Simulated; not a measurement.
# O3RhNd, a composed functional: a self-consistent calculation at fixed positions

Program: an electronic-structure code (development build), plane waves with its own PAW datasets. The cell is a known structure type with other elements put in, at an estimated volume. It was generated, and needn't be a real material.

## Input

Lengths are in Å, energies in eV and positions fractional. Keys for the starting density, mixing and convergence are left out.

```yaml
crystal:
  lattice:
    - [3.84150823, 0.0, 0.0]
    - [0.0, 3.84150823, 0.0]
    - [0.0, 0.0, 3.84150823]
  atoms:
    - { symbol: O, position: [0.5, 0.5, 0.0] }
    - { symbol: O, position: [0.0, 0.5, 0.5] }
    - { symbol: O, position: [0.5, 0.0, 0.5] }
    - { symbol: Rh, position: [0.5, 0.5, 0.5] }
    - { symbol: Nd, position: [0.0, 0.0, 0.0] }
kpoints:
  mp_grid: { grid: [5, 5, 5], shift: [0.5, 0.5, 0.5] }
magnetization:
  spin_polarized: false
scf:
  occupations: { method: methfessel_paxton, width: 0.021 }
  lower_state_search: "off"
hamiltonian:
  pseudopotentials: { kind: paw }
  xc: { exchange: { pbe: 0.54, rpw86: 0.46 }, correlation: pbesol }
basis:
  ecutwfc: 420
```

## Result

- Free energy: -15514.5848 eV per cell, -3102.9170 eV per atom (its zero depends on the PAW datasets)
- Energy extrapolated to zero smearing: -15514.5841 eV per cell
- Valence electrons: 49
- k-points at the start of the run: 10
- Spin: not polarised

Electrons near each atom are the smooth valence density's integral over a sphere (radii in Å: O 0.95, Rh 1.40, Nd 1.40). The spheres may overlap, only waves up to 11 Å⁻¹ are summed, and the values aren't ionic charges.

| Atom | Electrons |
|---|---|
| O 1 | 5.80 |
| O 2 | 5.80 |
| O 3 | 5.80 |
| Rh 4 | 17.52 |
| Nd 5 | 11.43 |

Long-wave Fourier components of the smooth valence density, as the integral over the cell of the density times exp(-iG·r), in electrons:

| h k l | d, Å | Re | Im |
|---|---|---|---|
| 0 0 1 | 3.841 | -9.06 | 0.00 |
| 0 1 0 | 3.841 | -9.06 | 0.00 |
| 1 0 0 | 3.841 | -9.06 | 0.00 |
| 0 1 1 | 2.716 | 11.2 | 0.00 |
| 0 1 -1 | 2.716 | 11.2 | 0.00 |
| 1 0 1 | 2.716 | 11.2 | 0.00 |
| 1 0 -1 | 2.716 | 11.2 | 0.00 |
| 1 1 0 | 2.716 | 11.2 | 0.00 |
| 1 -1 0 | 2.716 | 11.2 | 0.00 |
| 1 1 1 | 2.218 | 6.67 | 0.00 |
| 1 1 -1 | 2.218 | 6.67 | 0.00 |
| 1 -1 1 | 2.218 | 6.67 | 0.00 |
| 1 -1 -1 | 2.218 | 6.67 | 0.00 |
| 0 0 2 | 1.921 | 17.7 | 0.00 |

A later search on this cell and these settings reached a state 1.9 meV per atom lower, so the state above isn't the ground state. Spin polarisation was switched off, and a magnetic state may lie much lower.
